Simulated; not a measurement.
# SrF3Co, LDA with spin-orbit coupling: a self-consistent calculation at fixed positions

Program: an electronic-structure code (development build), plane waves with its own PAW datasets. The cell is a crystal's, with a point defect. It was generated, and needn't be a real material.

## Input

Lengths are in Å, energies in eV and positions fractional. Keys for the starting density, mixing and convergence are left out.

```yaml
crystal:
  lattice:
    - [3.997237, 0.01474, 0.000373]
    - [0.01474, 4.014968, 0.01091]
    - [0.000373, 0.01091, 4.025713]
  atoms:
    - { symbol: Sr, position: [0.931699, 0.014628, 0.018965] }
    - { symbol: F, position: [0.970198, 0.579524, 0.516164] }
    - { symbol: F, position: [0.524482, 0.018952, 0.483209] }
    - { symbol: F, position: [0.479909, 0.500764, 0.004279] }
    - { symbol: Co, position: [0.487967, 0.473131, 0.470986], spin: 3, spin_axis: [-0.65678, 0.7005, 0.27917] }
kpoints:
  mp_grid: { grid: [5, 5, 5], shift: [0.5, 0.5, 0.5] }
magnetization:
  noncollinear: true
  spin_orbit: true
scf:
  occupations: { method: fermi_dirac }
hamiltonian:
  pseudopotentials: { kind: paw_fr }
  xc: lda
basis:
  ecutwfc: 420
```

## Result

- Free energy: -10891.8028 eV per cell, -2178.3606 eV per atom (its zero depends on the PAW datasets)
- Energy extrapolated to zero smearing: -10891.7796 eV per cell
- Valence electrons: 48
- k-points at the start of the run: 125
- Spin: spinor wavefunctions
- Total spin moment of the cell: about (-0.4, 1.9, 0.7) μB

Electrons near each atom are the smooth valence density's integral over a sphere (radii in Å: Sr 1.40, F 0.96, Co 1.39). The spheres may overlap, only waves up to 11 Å⁻¹ are summed, and the values aren't ionic charges. The spin moments are the program's own, under a smooth weight round each atom that overlaps its neighbours', so an atom can show some of a neighbour's spin and they needn't add up to the total.

| Atom | Electrons | Spin moment (x, y, z), μB |
|---|---|---|
| Sr 1 | 7.98 | 0.00, -0.01, 0.00 |
| F 2 | 6.70 | -0.03, 0.16, 0.06 |
| F 3 | 6.75 | -0.04, 0.19, 0.07 |
| F 4 | 6.73 | -0.04, 0.18, 0.07 |
| Co 5 | 17.24 | -0.36, 1.74, 0.66 |

Long-wave Fourier components of the smooth valence density, as its integral over the cell times exp(-iG·r), in electrons:

| h k l | d, Å | Re | Im |
|---|---|---|---|
| 0 0 1 | 4.026 | -14.0 | -3.50 |
| 0 1 0 | 4.015 | -13.4 | -0.71 |
| 1 0 0 | 3.997 | -14.7 | 2.80 |
| 0 1 1 | 2.850 | 9.54 | 0.56 |
| 1 1 0 | 2.843 | 11.1 | 8.17 |
| 1 0 1 | 2.837 | 10.7 | 3.24 |
| 1 0 -1 | 2.836 | 10.7 | -2.73 |
| 0 1 -1 | 2.835 | 11.0 | -1.03 |
| 1 -1 0 | 2.822 | 11.8 | -1.49 |
| 1 1 1 | 2.327 | 6.54 | -6.04 |
| 1 1 -1 | 2.318 | 5.29 | -1.27 |
| 1 -1 -1 | 2.315 | 4.38 | 8.19 |
| 1 -1 1 | 2.307 | 5.00 | 3.60 |
| 0 0 2 | 2.013 | 23.1 | 2.77 |

This state isn't known to be the ground state.
